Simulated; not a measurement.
# Pt2Na, PBE: a self-consistent calculation at fixed positions

Program: an electronic-structure code (development build), plane waves with its own PAW datasets. The cell is a known structure type with other elements put in, then strained and with its atoms displaced. It was generated, and needn't be a real material.

## Input

Lengths are in Å, energies in eV and positions fractional. Keys for the starting density, mixing and convergence are left out.

```yaml
crystal:
  lattice:
    - [-0.004328, 0.023498, 4.080147]
    - [2.937241, -0.009294, -0.003039]
    - [1.456842, 4.436245, -2.016842]
  atoms:
    - { symbol: Pt, position: [0.324694, 0.690534, 0.624498] }
    - { symbol: Pt, position: [0.720894, 0.390298, 0.296525] }
    - { symbol: Na, position: [0.045583, 0.035403, 0.021914] }
kpoints:
  mp_grid: { grid: [5, 6, 4], shift: [0.5, 0.0, 0.0] }
magnetization:
  spin_polarized: false
scf:
  occupations: { method: fermi_dirac }
  lower_state_search: "off"
hamiltonian:
  pseudopotentials: { kind: paw }
  xc: pbe
basis:
  ecutwfc: 420
```

## Result

- Free energy: -26531.8775 eV per cell, -8843.9592 eV per atom (its zero depends on the PAW datasets)
- Energy extrapolated to zero smearing: -26531.8187 eV per cell
- Valence electrons: 45
- k-points at the start of the run: 62
- Spin: not polarised

Electrons near each atom are the smooth valence density's integral over a sphere (radii in Å: Pt 1.40, Na 1.40). The spheres may overlap, only waves up to 11 Å⁻¹ are summed, and the values aren't ionic charges.

| Atom | Electrons |
|---|---|
| Pt 1 | 16.78 |
| Pt 2 | 16.82 |
| Na 3 | 8.64 |

Long-wave Fourier components of the smooth valence density, as its integral over the cell times exp(-iG·r), in electrons:

| h k l | d, Å | Re | Im |
|---|---|---|---|
| 0 0 1 | 4.452 | -6.55 | -4.63 |
| 1 0 0 | 3.725 | -1.20 | -0.86 |
| 1 0 -1 | 3.693 | -8.18 | 5.26 |
| 0 1 0 | 2.795 | -5.17 | 1.55 |
| 0 1 1 | 2.784 | -1.83 | -2.23 |
| 1 0 1 | 2.413 | 22.0 | -0.71 |
| 1 0 -2 | 2.387 | 19.1 | -9.85 |
| 1 -1 -1 | 2.386 | 22.5 | -1.85 |
| 1 1 0 | 2.381 | 19.9 | -9.07 |
| 0 0 2 | 2.226 | -0.76 | -4.93 |
| 1 -1 0 | 2.113 | -2.55 | -1.26 |
| 1 1 1 | 2.101 | -5.87 | -1.79 |
| 1 1 -1 | 2.099 | 2.55 | -0.05 |
| 0 1 -1 | 2.094 | 17.6 | -7.12 |

This state isn't known to be the ground state.
